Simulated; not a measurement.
# PuO2, r2SCAN: a self-consistent calculation at fixed positions

Program: an electronic-structure code (development build), plane waves with its own PAW datasets. The cell is a known structure type with other elements put in, at an estimated volume. It was generated, and needn't be a real material.

## Input

Lengths are in Å, energies in eV and positions fractional. Keys for the starting density, mixing and convergence are left out.

```yaml
crystal:
  lattice:
    - [0.0, 2.73443938, 2.73443938]
    - [2.73443938, 0.0, 2.73443938]
    - [2.73443938, 2.73443938, 0.0]
  atoms:
    - { symbol: Pu, position: [0.0, 0.0, 0.0], spin: 4.0 }
    - { symbol: O, position: [0.25, 0.25, 0.25] }
    - { symbol: O, position: [0.75, 0.75, 0.75] }
kpoints:
  mp_grid: { grid: [6, 6, 6], shift: [0.0, 0.0, 0.0] }
magnetization:
  spin_polarized: true
scf:
  occupations: { method: fermi_dirac }
hamiltonian:
  pseudopotentials: { kind: paw }
  xc: r2scan
basis:
  ecutwfc: 500
```

## Result

- Free energy: -16221.1261 eV per cell, -5407.0420 eV per atom (its zero depends on the PAW datasets)
- Energy extrapolated to zero smearing: -16221.1217 eV per cell
- Valence electrons: 28
- k-points at the start of the run: 112 (the crystal's symmetry wasn't imposed)
- Spin: collinear
- Total spin moment of the cell: about 4.0 μB

Electrons near each atom are the smooth valence density's integral over a sphere (radii in Å: Pu 1.40, O 0.95). The spheres may overlap, only waves up to 11 Å⁻¹ are summed, and the values aren't ionic charges. The spin moments are the program's own, from other spheres that don't overlap.

| Atom | Electrons | Spin moment, μB |
|---|---|---|
| Pu 1 | 13.14 | 3.70 |
| O 2 | 5.73 | -0.04 |
| O 3 | 5.73 | -0.04 |

Long-wave Fourier components of the smooth valence density, as the integral over the cell of the density times exp(-iG·r), in electrons:

| h k l | d, Å | Re | Im |
|---|---|---|---|
| 0 0 1 | 3.158 | 7.86 | 0.00 |
| 0 1 0 | 3.158 | 7.88 | 0.00 |
| 1 0 0 | 3.158 | 7.86 | 0.00 |
| 1 1 1 | 3.158 | 7.86 | 0.00 |
| 0 1 1 | 2.734 | -2.10 | 0.00 |
| 1 0 1 | 2.734 | -2.10 | 0.00 |
| 1 1 0 | 2.734 | -2.10 | 0.00 |
| 0 1 -1 | 1.933 | 8.93 | 0.00 |
| 1 0 -1 | 1.933 | 8.94 | 0.00 |
| 1 1 2 | 1.933 | 8.94 | 0.00 |
| 1 2 1 | 1.933 | 8.93 | 0.00 |
| 1 -1 0 | 1.933 | 8.93 | 0.00 |
| 2 1 1 | 1.933 | 8.94 | 0.00 |
| 0 1 2 | 1.649 | 1.78 | 0.00 |

This state isn't known to be the ground state. An open f shell has many self-consistent states, and a run often ends in a higher one.
